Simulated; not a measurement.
# Ba2YO6Re, r2SCAN: a self-consistent calculation at fixed positions

Program: an electronic-structure code (development build), plane waves with its own PAW datasets. The cell is strained, with displaced atoms. It was generated, and needn't be a real material.

## Input

Lengths are in Å, energies in eV and positions fractional. Keys for the starting density, mixing and convergence are left out.

```yaml
crystal:
  lattice:
    - [0.184652, 4.178613, 4.157805]
    - [4.308692, 0.079649, 4.262808]
    - [4.395573, 4.370497, -0.007232]
  atoms:
    - { symbol: Ba, position: [0.242727, 0.25304, 0.252066] }
    - { symbol: Ba, position: [0.751023, 0.743545, 0.757868] }
    - { symbol: "Y", position: [0.495822, 0.491628, 0.50846] }
    - { symbol: O, position: [0.748038, 0.24926, 0.252163] }
    - { symbol: O, position: [0.251398, 0.749015, 0.259701] }
    - { symbol: O, position: [0.252395, 0.744075, 0.750334] }
    - { symbol: O, position: [0.743677, 0.252578, 0.749244] }
    - { symbol: O, position: [0.250548, 0.248636, 0.748366] }
    - { symbol: O, position: [0.746154, 0.748431, 0.252019] }
    - { symbol: Re, position: [0.001628, 0.001981, 0.000166] }
kpoints:
  mp_grid: { grid: [4, 4, 4], shift: [0.5, 0.5, 0.0] }
magnetization:
  spin_polarized: false
scf:
  occupations: { method: fermi_dirac }
  lower_state_search: "off"
hamiltonian:
  pseudopotentials: { kind: paw }
  xc: r2scan
basis:
  ecutwfc: 500
```

## Result

- Free energy: -30091.5105 eV per cell, -3009.1511 eV per atom (its zero depends on the PAW datasets)
- Energy extrapolated to zero smearing: -30091.4117 eV per cell
- Valence electrons: 82
- k-points at the start of the run: 32
- Spin: not polarised

Electrons near each atom are the smooth valence density's integral over a sphere (radii in Å: Ba 1.40, Y 1.40, O 0.95, Re 1.40). The spheres may overlap, only waves up to 11 Å⁻¹ are summed, and the values aren't ionic charges.

| Atom | Electrons |
|---|---|
| Ba 1 | 7.34 |
| Ba 2 | 7.34 |
| Y 3 | 9.65 |
| O 4 | 5.68 |
| O 5 | 5.68 |
| O 6 | 5.68 |
| O 7 | 5.69 |
| O 8 | 5.72 |
| O 9 | 5.67 |
| Re 10 | 13.35 |

Long-wave Fourier components of the smooth valence density, as its integral over the cell times exp(-iG·r), in electrons:

| h k l | d, Å | Re | Im |
|---|---|---|---|
| 0 0 1 | 4.999 | 3.20 | 0.40 |
| 1 1 1 | 4.987 | 2.69 | -0.44 |
| 0 1 0 | 4.865 | 2.80 | -0.53 |
| 1 0 0 | 4.706 | 3.17 | -0.31 |
| 0 1 1 | 4.252 | 17.4 | -0.33 |
| 1 0 1 | 4.227 | 17.4 | -0.05 |
| 1 1 0 | 4.212 | 17.4 | 0.11 |
| 1 1 2 | 3.099 | 11.8 | -0.04 |
| 1 2 1 | 3.030 | 11.3 | -0.56 |
| 0 1 -1 | 3.026 | 11.2 | 0.73 |
| 1 0 -1 | 2.957 | 10.7 | 0.92 |
| 2 1 1 | 2.943 | 10.7 | -0.02 |
| 1 -1 0 | 2.906 | 10.4 | -0.04 |
| 1 2 2 | 2.618 | 2.15 | -0.35 |

This state isn't known to be the ground state.
